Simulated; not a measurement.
# Fe2As2, r2SCAN: a self-consistent calculation at fixed positions

Program: an electronic-structure code (development build), plane waves with its own PAW datasets. The cell is a known structure type with other elements put in, at an estimated volume. It was generated, and needn't be a real material.

## Input

Lengths are in Å, energies in eV and positions fractional. Keys for the starting density, mixing and convergence are left out.

```yaml
crystal:
  lattice:
    - [2.87177703, 2.87177703, 0.0]
    - [-2.87177703, 2.87177703, 0.0]
    - [0.0, 0.0, 5.74355407]
  atoms:
    - { symbol: Fe, position: [0.0, 0.0, 0.0], spin: 5.0 }
    - { symbol: Fe, position: [0.5, 0.5, 0.5], spin: -5.0 }
    - { symbol: As, position: [0.5, 0.0, 0.25] }
    - { symbol: As, position: [0.0, 0.5, 0.75] }
kpoints:
  mp_grid: { grid: [5, 5, 3], shift: [0.0, 0.0, 0.0] }
magnetization:
  spin_polarized: true
scf:
  occupations: { method: fermi_dirac }
hamiltonian:
  pseudopotentials: { kind: paw }
  xc: r2scan
basis:
  ecutwfc: 500
```

## Result

- Free energy: -18699.8349 eV per cell, -4674.9587 eV per atom (its zero depends on the PAW datasets)
- Energy extrapolated to zero smearing: -18699.8040 eV per cell
- Valence electrons: 62
- k-points at the start of the run: 12
- Spin: collinear
- Total spin moment of the cell: about 0.0 μB

Electrons near each atom are the smooth valence density's integral over a sphere (radii in Å: Fe 1.40, As 1.40). The spheres may overlap, only waves up to 11 Å⁻¹ are summed, and the values aren't ionic charges. The spin moments are the program's own, from other spheres that don't overlap.

| Atom | Electrons | Spin moment, μB |
|---|---|---|
| Fe 1 | 15.18 | 3.41 |
| Fe 2 | 15.18 | -3.41 |
| As 3 | 14.17 | 0.00 |
| As 4 | 14.17 | 0.00 |

Long-wave Fourier components of the smooth valence density, as the integral over the cell of the density times exp(-iG·r), in electrons:

| h k l | d, Å | Re | Im |
|---|---|---|---|
| 0 1 1 | 3.316 | 23.7 | -21.5 |
| 0 1 -1 | 3.316 | 23.7 | 21.5 |
| 1 0 1 | 3.316 | 23.7 | 21.5 |
| 1 0 -1 | 3.316 | 23.7 | -21.5 |
| 0 0 2 | 2.872 | 2.55 | 0.00 |
| 1 1 0 | 2.872 | 2.46 | 0.00 |
| 1 -1 0 | 2.872 | 2.46 | 0.00 |
| 1 1 2 | 2.031 | 31.6 | 0.00 |
| 1 1 -2 | 2.031 | 31.6 | 0.00 |
| 1 -1 2 | 2.031 | 31.6 | 0.00 |
| 1 -1 -2 | 2.031 | 31.6 | 0.00 |
| 0 2 0 | 2.031 | 31.5 | 0.00 |
| 2 0 0 | 2.031 | 31.5 | 0.00 |
| 0 1 3 | 1.732 | 14.4 | 12.0 |

This state isn't known to be the ground state.
